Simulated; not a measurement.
# F12K2Ta2, a composed functional: a self-consistent calculation at fixed positions

Program: an electronic-structure code (development build), plane waves with its own PAW datasets. The cell is a known structure type with other elements put in, then strained and with its atoms displaced. It was generated, and needn't be a real material.

## Input

Lengths are in Å, energies in eV and positions fractional. Keys for the starting density, mixing and convergence are left out.

```yaml
crystal:
  lattice:
    - [5.020999, -0.023381, -0.0008]
    - [-0.023381, 5.058045, 0.013552]
    - [-0.001552, 0.026293, 10.039546]
  atoms:
    - { symbol: F, position: [0.30279, 0.133186, 0.124938] }
    - { symbol: F, position: [0.118579, 0.68726, 0.886199] }
    - { symbol: F, position: [0.751198, 0.829835, 0.127141] }
    - { symbol: F, position: [0.876896, 0.270319, 0.905054] }
    - { symbol: F, position: [0.661764, 0.056745, 0.606765] }
    - { symbol: F, position: [0.871496, 0.742156, 0.386864] }
    - { symbol: F, position: [0.250307, 0.877865, 0.611035] }
    - { symbol: F, position: [0.129449, 0.262161, 0.412273] }
    - { symbol: F, position: [0.330109, 0.72318, 0.265573] }
    - { symbol: F, position: [0.730423, 0.714306, 0.755966] }
    - { symbol: F, position: [0.719116, 0.263653, 0.238205] }
    - { symbol: F, position: [0.287135, 0.296031, 0.764598] }
    - { symbol: K, position: [0.478617, 0.485216, 0.98057] }
    - { symbol: K, position: [0.496669, 0.512698, 0.487802] }
    - { symbol: Ta, position: [0.980687, 0.005338, 0.250635] }
    - { symbol: Ta, position: [0.978532, 0.02587, 0.751537] }
kpoints:
  mp_grid: { grid: [4, 4, 2], shift: [0.0, 0.5, 0.5] }
magnetization:
  spin_polarized: false
scf:
  occupations: { method: cold, width: 0.0204 }
  lower_state_search: "off"
hamiltonian:
  pseudopotentials: { kind: paw }
  xc: { exchange: { rpbe: 0.4, pbe: 0.6 }, correlation: pbe }
basis:
  ecutwfc: 420
```

## Result

- Free energy: -32675.8891 eV per cell, -2042.2431 eV per atom (its zero depends on the PAW datasets)
- Energy extrapolated to zero smearing: -32675.8891 eV per cell
- Valence electrons: 128
- k-points at the start of the run: 16
- Spin: not polarised

Electrons near each atom are the smooth valence density's integral over a sphere (radii in Å: F 0.96, K 1.40, Ta 1.40). The spheres may overlap, only waves up to 11 Å⁻¹ are summed, and the values aren't ionic charges.

| Atom | Electrons |
|---|---|
| F 1 | 6.66 |
| F 2 | 6.64 |
| F 3 | 6.71 |
| F 4 | 6.68 |
| F 5 | 6.63 |
| F 6 | 6.70 |
| F 7 | 6.65 |
| F 8 | 6.66 |
| F 9 | 6.66 |
| F 10 | 6.70 |
| F 11 | 6.73 |
| F 12 | 6.68 |
| K 13 | 7.94 |
| K 14 | 7.90 |
| Ta 15 | 11.29 |
| Ta 16 | 10.85 |

Long-wave Fourier components of the smooth valence density, as its integral over the cell times exp(-iG·r), in electrons:

| h k l | d, Å | Re | Im |
|---|---|---|---|
| 0 0 1 | 10.039 | -0.47 | -0.46 |
| 0 1 0 | 5.058 | 13.7 | 0.97 |
| 1 0 0 | 5.021 | 10.7 | 1.28 |
| 0 0 2 | 5.020 | -21.0 | 4.07 |
| 0 1 1 | 4.527 | -4.25 | -5.99 |
| 0 1 -1 | 4.507 | -5.73 | -1.63 |
| 1 0 -1 | 4.491 | -0.72 | 0.07 |
| 1 0 1 | 4.490 | 3.93 | 3.12 |
| 1 -1 0 | 3.580 | 24.9 | 4.22 |
| 0 1 2 | 3.572 | -19.6 | -24.7 |
| 0 1 -2 | 3.554 | -21.4 | 20.8 |
| 1 0 -2 | 3.550 | -17.8 | -22.1 |
| 1 0 2 | 3.549 | -14.2 | 14.3 |
| 1 1 0 | 3.547 | 15.8 | 4.19 |

This state isn't known to be the ground state.
